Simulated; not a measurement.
# O3SrCo, PBE: a self-consistent calculation at fixed positions

Program: an electronic-structure code (development build), plane waves with its own PAW datasets. The cell is a crystal's, with a point defect. It was generated, and needn't be a real material.

## Input

Lengths are in Å, energies in eV and positions fractional. Keys for the starting density, mixing and convergence are left out.

```yaml
crystal:
  lattice:
    - [3.772497, -0.039067, -0.062204]
    - [-0.039067, 3.882659, -0.023385]
    - [-0.062204, -0.023385, 3.882943]
  atoms:
    - { symbol: O, position: [0.529706, 0.543671, 0.499267] }
    - { symbol: Sr, position: [0.01137, 0.008197, 0.973425] }
    - { symbol: Co, position: [0.507999, 0.501819, 0.020787] }
    - { symbol: O, position: [0.016076, 0.501485, 0.484203] }
    - { symbol: O, position: [0.506904, 0.024437, 0.49525] }
kpoints:
  mp_grid: { grid: [5, 5, 5], shift: [0.5, 0.0, 0.0] }
magnetization:
  spin_polarized: false
scf:
  occupations: { method: fermi_dirac }
  lower_state_search: "off"
hamiltonian:
  pseudopotentials: { kind: paw }
  xc: pbe
basis:
  ecutwfc: 420
```

## Result

- Free energy: -10365.1434 eV per cell, -2073.0287 eV per atom (its zero depends on the PAW datasets)
- Energy extrapolated to zero smearing: -10365.0331 eV per cell
- Valence electrons: 45
- k-points at the start of the run: 63
- Spin: not polarised

Electrons near each atom are the smooth valence density's integral over a sphere (radii in Å: O 0.95, Sr 1.40, Co 1.39). The spheres may overlap, only waves up to 11 Å⁻¹ are summed, and the values aren't ionic charges.

| Atom | Electrons |
|---|---|
| O 1 | 5.47 |
| Sr 2 | 8.24 |
| Co 3 | 16.81 |
| O 4 | 5.44 |
| O 5 | 5.45 |

Long-wave Fourier components of the smooth valence density, as the integral over the cell of the density times exp(-iG·r), in electrons:

| h k l | d, Å | Re | Im |
|---|---|---|---|
| 0 1 0 | 3.882 | -12.6 | 0.42 |
| 0 0 1 | 3.881 | 4.94 | -1.50 |
| 1 0 0 | 3.770 | -12.6 | 0.86 |
| 0 1 -1 | 2.762 | -4.11 | -3.13 |
| 1 0 -1 | 2.750 | -4.03 | -2.18 |
| 1 -1 0 | 2.733 | 11.8 | -0.27 |
| 0 1 1 | 2.728 | -4.05 | 2.00 |
| 1 1 0 | 2.677 | 11.3 | -1.71 |
| 1 0 1 | 2.661 | -3.95 | 1.77 |
| 1 -1 -1 | 2.250 | 16.9 | -0.23 |
| 1 1 -1 | 2.237 | 17.0 | -0.09 |
| 1 -1 1 | 2.219 | 16.7 | -1.17 |
| 1 1 1 | 2.172 | 16.5 | -1.03 |
| 0 2 0 | 1.941 | 19.4 | -2.87 |

This state isn't known to be the ground state. Spin polarisation was switched off, and a magnetic state may lie much lower.
